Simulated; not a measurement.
# AuSn2O6, a composed functional: a self-consistent calculation at fixed positions

Program: an electronic-structure code (development build), plane waves with its own PAW datasets. The cell is a slab in vacuum. It was generated, and needn't be a real material.

## Input

Lengths are in Å, energies in eV and positions fractional. Keys for the starting density, mixing and convergence are left out.

```yaml
crystal:
  lattice:
    - [5.068312, 0.0, 0.0]
    - [-0.022483, -4.953718, 0.0]
    - [0.0, 0.0, 20.04053567]
  atoms:
    - { symbol: Au, position: [0.003394, 0.081099, 0.42803561] }
    - { symbol: Sn, position: [0.494273, 0.5831, 0.50120296] }
    - { symbol: Sn, position: [0.503425, 0.083719, 0.57585964] }
    - { symbol: O, position: [0.313763, 0.899283, 0.51009339] }
    - { symbol: O, position: [0.289945, 0.467407, 0.42414036] }
    - { symbol: O, position: [0.300927, 0.387793, 0.56307798] }
    - { symbol: O, position: [0.688932, 0.70194, 0.42555876] }
    - { symbol: O, position: [0.707279, 0.76518, 0.56385677] }
    - { symbol: O, position: [0.684355, 0.275268, 0.51375915] }
kpoints:
  mp_grid: { grid: [4, 4, 1], shift: [0.5, 0.5, 0.0] }
magnetization:
  spin_polarized: false
scf:
  occupations: { method: fermi_dirac }
  lower_state_search: "off"
hamiltonian:
  pseudopotentials: { kind: paw }
  xc: { exchange: { b88: 0.72, rpbe: 0.28 }, correlation: pbe }
efield:
  axis: 3
  dipole_correction: true
basis:
  ecutwfc: 420
```

## Result

- Free energy: -28659.8477 eV per cell, -3184.4275 eV per atom (its zero depends on the PAW datasets)
- Energy extrapolated to zero smearing: -28659.7025 eV per cell
- Valence electrons: 83
- k-points at the start of the run: 8
- Spin: not polarised

Electrons near each atom are the smooth valence density's integral over a sphere (radii in Å: Au 1.40, Sn 1.40, O 0.95). The spheres may overlap, only waves up to 11 Å⁻¹ are summed, and the values aren't ionic charges.

| Atom | Electrons |
|---|---|
| Au 1 | 17.31 |
| Sn 2 | 14.40 |
| Sn 3 | 13.66 |
| O 4 | 5.86 |
| O 5 | 5.45 |
| O 6 | 5.82 |
| O 7 | 5.47 |
| O 8 | 5.75 |
| O 9 | 5.89 |

Long-wave Fourier components of the smooth valence density, as its integral over the cell times exp(-iG·r), in electrons:

| h k l | d, Å | Re | Im |
|---|---|---|---|
| 0 0 1 | 20.041 | -76.4 | -1.75 |
| 0 0 2 | 10.020 | 58.6 | 2.68 |
| 0 0 3 | 6.680 | -34.6 | -2.26 |
| 1 0 0 | 5.068 | -17.2 | -0.66 |
| 0 0 4 | 5.010 | 10.5 | 0.42 |
| 0 1 0 | 4.954 | 6.26 | -3.64 |
| 1 0 1 | 4.914 | 16.2 | -11.1 |
| 1 0 -1 | 4.914 | 17.3 | 12.3 |
| 0 1 1 | 4.809 | -4.46 | 3.11 |
| 0 1 -1 | 4.809 | -5.37 | 2.64 |
| 1 0 2 | 4.523 | -14.5 | 19.9 |
| 1 0 -2 | 4.523 | -16.5 | -21.0 |
| 0 1 2 | 4.441 | 0.57 | -1.04 |
| 0 1 -2 | 4.441 | 2.07 | -0.57 |

This state isn't known to be the ground state.
